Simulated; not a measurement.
# InNSc3, PBE: a self-consistent calculation at fixed positions

Program: an electronic-structure code (development build), plane waves with its own PAW datasets. The cell is strained, with displaced atoms. It was generated, and needn't be a real material.

## Input

Lengths are in Å, energies in eV and positions fractional. Keys for the starting density, mixing and convergence are left out.

```yaml
crystal:
  lattice:
    - [4.413271, -0.057352, -0.004746]
    - [-0.057352, 4.426133, 0.007189]
    - [-0.004746, 0.007189, 4.411171]
  atoms:
    - { symbol: In, position: [0.986569, 0.011812, 0.028835] }
    - { symbol: "N", position: [0.508155, 0.483369, 0.531644] }
    - { symbol: Sc, position: [0.502795, 0.4705, 0.995874] }
    - { symbol: Sc, position: [0.93155, 0.463181, 0.541581] }
    - { symbol: Sc, position: [0.467572, 0.995941, 0.472619] }
kpoints:
  mp_grid: { grid: [4, 4, 4], shift: [0.0, 0.5, 0.0] }
magnetization:
  spin_polarized: false
scf:
  occupations: { method: fermi_dirac }
  lower_state_search: "off"
hamiltonian:
  pseudopotentials: { kind: paw }
  xc: pbe
basis:
  ecutwfc: 420
```

## Result

- Free energy: -12393.6280 eV per cell, -2478.7256 eV per atom (its zero depends on the PAW datasets)
- Energy extrapolated to zero smearing: -12393.5841 eV per cell
- Valence electrons: 51
- k-points at the start of the run: 32
- Spin: not polarised

Electrons near each atom are the smooth valence density's integral over a sphere (radii in Å: In 1.40, N 1.02, Sc 1.40). The spheres may overlap, only waves up to 11 Å⁻¹ are summed, and the values aren't ionic charges.

| Atom | Electrons |
|---|---|
| In 1 | 11.72 |
| N 2 | 5.04 |
| Sc 3 | 9.86 |
| Sc 4 | 10.08 |
| Sc 5 | 9.76 |

Long-wave Fourier components of the smooth valence density, as its integral over the cell times exp(-iG·r), in electrons:

| h k l | d, Å | Re | Im |
|---|---|---|---|
| 0 1 0 | 4.425 | -2.19 | -4.43 |
| 1 0 0 | 4.412 | -3.14 | 3.01 |
| 0 0 1 | 4.411 | -2.21 | -0.02 |
| 1 -1 0 | 3.166 | 4.89 | -3.17 |
| 0 1 1 | 3.129 | 4.93 | -5.20 |
| 1 0 -1 | 3.123 | 6.06 | -1.12 |
| 0 1 -1 | 3.119 | 4.07 | 4.94 |
| 1 0 1 | 3.116 | 4.33 | -0.47 |
| 1 1 0 | 3.085 | 6.28 | -4.13 |
| 1 -1 -1 | 2.577 | 18.9 | 3.27 |
| 1 -1 1 | 2.567 | 19.6 | 1.51 |
| 1 1 1 | 2.529 | 18.5 | 4.65 |
| 1 1 -1 | 2.527 | 17.3 | 5.84 |
| 0 2 0 | 2.212 | 21.0 | 3.75 |

This state isn't known to be the ground state.
